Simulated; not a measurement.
# LuRu2Si2, r2SCAN: a self-consistent calculation at fixed positions

Program: an electronic-structure code (development build), plane waves with its own PAW datasets. The cell is disordered. It was generated, and needn't be a real material.

## Input

Lengths are in Å, energies in eV and positions fractional. Keys for the starting density, mixing and convergence are left out.

```yaml
crystal:
  lattice:
    - [4.322204, 0.298165, 0.347214]
    - [0.846606, 4.294406, 0.100944]
    - [-0.272223, -1.145987, 4.491585]
  atoms:
    - { symbol: Lu, position: [0.812057, 0.752587, 0.725155] }
    - { symbol: Ru, position: [0.505129, 0.008721, 0.262467] }
    - { symbol: Ru, position: [0.975558, 0.134055, 0.369776] }
    - { symbol: Si, position: [0.348446, 0.591253, 0.411092] }
    - { symbol: Si, position: [0.128903, 0.20891, 0.868812] }
kpoints:
  mp_grid: { grid: [4, 5, 4], shift: [0.0, 0.5, 0.0] }
magnetization:
  spin_polarized: false
scf:
  occupations: { method: fermi_dirac, width: 0.1235 }
  lower_state_search: "off"
hamiltonian:
  pseudopotentials: { kind: paw }
  xc: r2scan
basis:
  ecutwfc: 500
```

## Result

- Free energy: -27801.3257 eV per cell, -5560.2651 eV per atom (its zero depends on the PAW datasets)
- Energy extrapolated to zero smearing: -27801.2321 eV per cell
- Valence electrons: 65
- k-points at the start of the run: 42
- Spin: not polarised

Electrons near each atom are the smooth valence density's integral over a sphere (radii in Å: Lu 1.40, Ru 1.40, Si 1.40). The spheres may overlap, only waves up to 11 Å⁻¹ are summed, and the values aren't ionic charges.

| Atom | Electrons |
|---|---|
| Lu 1 | 23.36 |
| Ru 2 | 15.90 |
| Ru 3 | 15.84 |
| Si 4 | 3.74 |
| Si 5 | 3.55 |

Long-wave Fourier components of the smooth valence density, as its integral over the cell times exp(-iG·r), in electrons:

| h k l | d, Å | Re | Im |
|---|---|---|---|
| 0 0 1 | 4.508 | -13.2 | -0.87 |
| 1 0 0 | 4.186 | 7.77 | 17.7 |
| 0 1 0 | 4.103 | 19.2 | 9.57 |
| 0 1 -1 | 3.478 | 18.9 | 15.9 |
| 1 1 0 | 3.427 | -18.8 | 0.67 |
| 1 0 1 | 3.175 | -20.6 | 7.15 |
| 1 0 -1 | 2.970 | 8.36 | -13.3 |
| 1 1 -1 | 2.943 | 6.46 | 14.3 |
| 0 1 1 | 2.726 | -24.5 | -11.2 |
| 1 -1 0 | 2.601 | 11.4 | 2.05 |
| 1 1 1 | 2.554 | -10.8 | -8.96 |
| 1 -1 1 | 2.469 | 5.78 | 15.0 |
| 0 0 2 | 2.254 | -20.4 | 4.16 |
| 0 1 -2 | 2.212 | -16.6 | -17.8 |

This state isn't known to be the ground state.
